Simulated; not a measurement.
# Rh3Se4, LDA: a self-consistent calculation at fixed positions

Program: an electronic-structure code (development build), plane waves with its own PAW datasets. The cell is a known structure type with other elements put in, then strained and with its atoms displaced. It was generated, and needn't be a real material.

## Input

Lengths are in Å, energies in eV and positions fractional. Keys for the starting density, mixing and convergence are left out.

```yaml
crystal:
  lattice:
    - [0.009941, 3.729242, -0.001004]
    - [6.456465, 0.017114, 0.015385]
    - [-3.018729, 1.858132, -5.539796]
  atoms:
    - { symbol: Rh, position: [0.969419, 0.983673, 0.978832] }
    - { symbol: Rh, position: [0.2542, 0.6948, 0.481803] }
    - { symbol: Rh, position: [0.686264, 0.29274, 0.541709] }
    - { symbol: Se, position: [0.400514, 0.964339, 0.267091] }
    - { symbol: Se, position: [0.661544, 0.021258, 0.748147] }
    - { symbol: Se, position: [0.858344, 0.464609, 0.229898] }
    - { symbol: Se, position: [0.123655, 0.55098, 0.766774] }
kpoints:
  mp_grid: { grid: [5, 3, 3], shift: [0.0, 0.0, 0.5] }
magnetization:
  spin_polarized: false
scf:
  occupations: { method: fermi_dirac }
  lower_state_search: "off"
hamiltonian:
  pseudopotentials: { kind: paw }
  xc: lda
basis:
  ecutwfc: 420
```

## Result

- Free energy: -40370.6728 eV per cell, -5767.2390 eV per atom (its zero depends on the PAW datasets)
- Energy extrapolated to zero smearing: -40370.5945 eV per cell
- Valence electrons: 115
- k-points at the start of the run: 23
- Spin: not polarised

Electrons near each atom are the smooth valence density's integral over a sphere (radii in Å: Rh 1.40, Se 1.40). The spheres may overlap, only waves up to 11 Å⁻¹ are summed, and the values aren't ionic charges.

| Atom | Electrons |
|---|---|
| Rh 1 | 16.47 |
| Rh 2 | 16.40 |
| Rh 3 | 16.29 |
| Se 4 | 15.01 |
| Se 5 | 15.20 |
| Se 6 | 15.05 |
| Se 7 | 15.29 |

Long-wave Fourier components of the smooth valence density, as its integral over the cell times exp(-iG·r), in electrons:

| h k l | d, Å | Re | Im |
|---|---|---|---|
| 0 1 0 | 5.660 | 6.31 | 3.73 |
| 0 0 1 | 5.532 | -12.6 | 4.16 |
| 0 1 -1 | 5.492 | 15.8 | -0.90 |
| 1 0 1 | 3.534 | 15.3 | 9.20 |
| 1 0 0 | 3.533 | 6.77 | 5.40 |
| 0 1 1 | 3.251 | 16.0 | 2.61 |
| 1 1 0 | 3.236 | 10.5 | 10.2 |
| 0 2 -1 | 3.226 | 13.2 | 3.70 |
| 1 -1 1 | 3.221 | 6.31 | 6.03 |
| 0 1 -2 | 3.155 | 13.6 | -6.10 |
| 0 2 0 | 2.830 | 30.6 | 0.82 |
| 1 1 1 | 2.815 | -45.9 | 4.21 |
| 1 -1 0 | 2.804 | -40.7 | 0.42 |
| 1 1 -1 | 2.772 | 25.8 | -6.18 |

This state isn't known to be the ground state.
